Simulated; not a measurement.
# SrBi2Cd2, PBE0 with spin-orbit coupling: a self-consistent calculation at fixed positions

Program: an electronic-structure code (development build), plane waves with its own PAW datasets. The cell is a known structure type with other elements put in, at an estimated volume. It was generated, and needn't be a real material.

## Input

Lengths are in Å, energies in eV and positions fractional. Keys for the starting density, mixing and convergence are left out.

```yaml
crystal:
  lattice:
    - [0.0, 4.966034, 0.0]
    - [4.966034, 0.0, 0.0]
    - [2.483017, 2.483017, -6.332782]
  atoms:
    - { symbol: Sr, position: [0.0, 0.0, 0.0] }
    - { symbol: Bi, position: [0.391, 0.391, 0.218] }
    - { symbol: Bi, position: [0.609, 0.609, 0.782] }
    - { symbol: Cd, position: [0.75, 0.25, 0.5] }
    - { symbol: Cd, position: [0.25, 0.75, 0.5] }
kpoints:
  mp_grid: { grid: [2, 2, 2], shift: [0, 0, 0] }
magnetization:
  noncollinear: true
  spin_orbit: true
scf:
  occupations: { method: fermi_dirac }
hamiltonian:
  pseudopotentials: { kind: paw_fr }
  xc: pbe0
basis:
  ecutwfc: 420
```

## Result

The hybrid ran on the mesh above. Its free energy and density were then corrected to a 4×4×3 mesh, by adding the change that a PBE run showed between the two meshes.

- Free energy: -44878.9710 eV per cell, -8975.7942 eV per atom (its zero depends on the PAW datasets)
- Valence electrons: 80
- k-points at the start of the run: 4
- Spin: spinor wavefunctions, with every site's spin moment under 0.01 μB

Electrons near each atom are the smooth valence density's integral over a sphere (radii in Å: Sr 1.40, Bi 1.40, Cd 1.40). The spheres may overlap, only waves up to 11 Å⁻¹ are summed, and the values aren't ionic charges.

| Atom | Electrons |
|---|---|
| Sr 1 | 7.91 |
| Bi 2 | 13.02 |
| Bi 3 | 13.02 |
| Cd 4 | 18.68 |
| Cd 5 | 18.68 |

Long-wave Fourier components of the smooth valence density, as its integral over the cell times exp(-iG·r), in electrons:

| h k l | d, Å | Re | Im |
|---|---|---|---|
| 0 0 1 | 6.333 | -23.2 | 0.00 |
| 0 1 0 | 4.623 | -10.7 | 0.00 |
| 0 1 1 | 4.623 | -10.7 | 0.00 |
| 1 0 0 | 4.623 | -10.7 | 0.00 |
| 1 0 1 | 4.623 | -10.7 | 0.00 |
| 1 1 1 | 3.511 | -5.78 | 0.00 |
| 1 -1 0 | 3.511 | -5.79 | 0.00 |
| 0 1 2 | 3.217 | 12.9 | 0.00 |
| 0 1 -1 | 3.217 | 12.9 | 0.00 |
| 1 0 2 | 3.217 | 12.9 | 0.00 |
| 1 0 -1 | 3.217 | 12.9 | 0.00 |
| 0 0 2 | 3.166 | 17.2 | 0.00 |
| 1 1 0 | 3.071 | 35.3 | 0.00 |
| 1 1 2 | 3.071 | 35.2 | 0.00 |

This state isn't known to be the ground state.
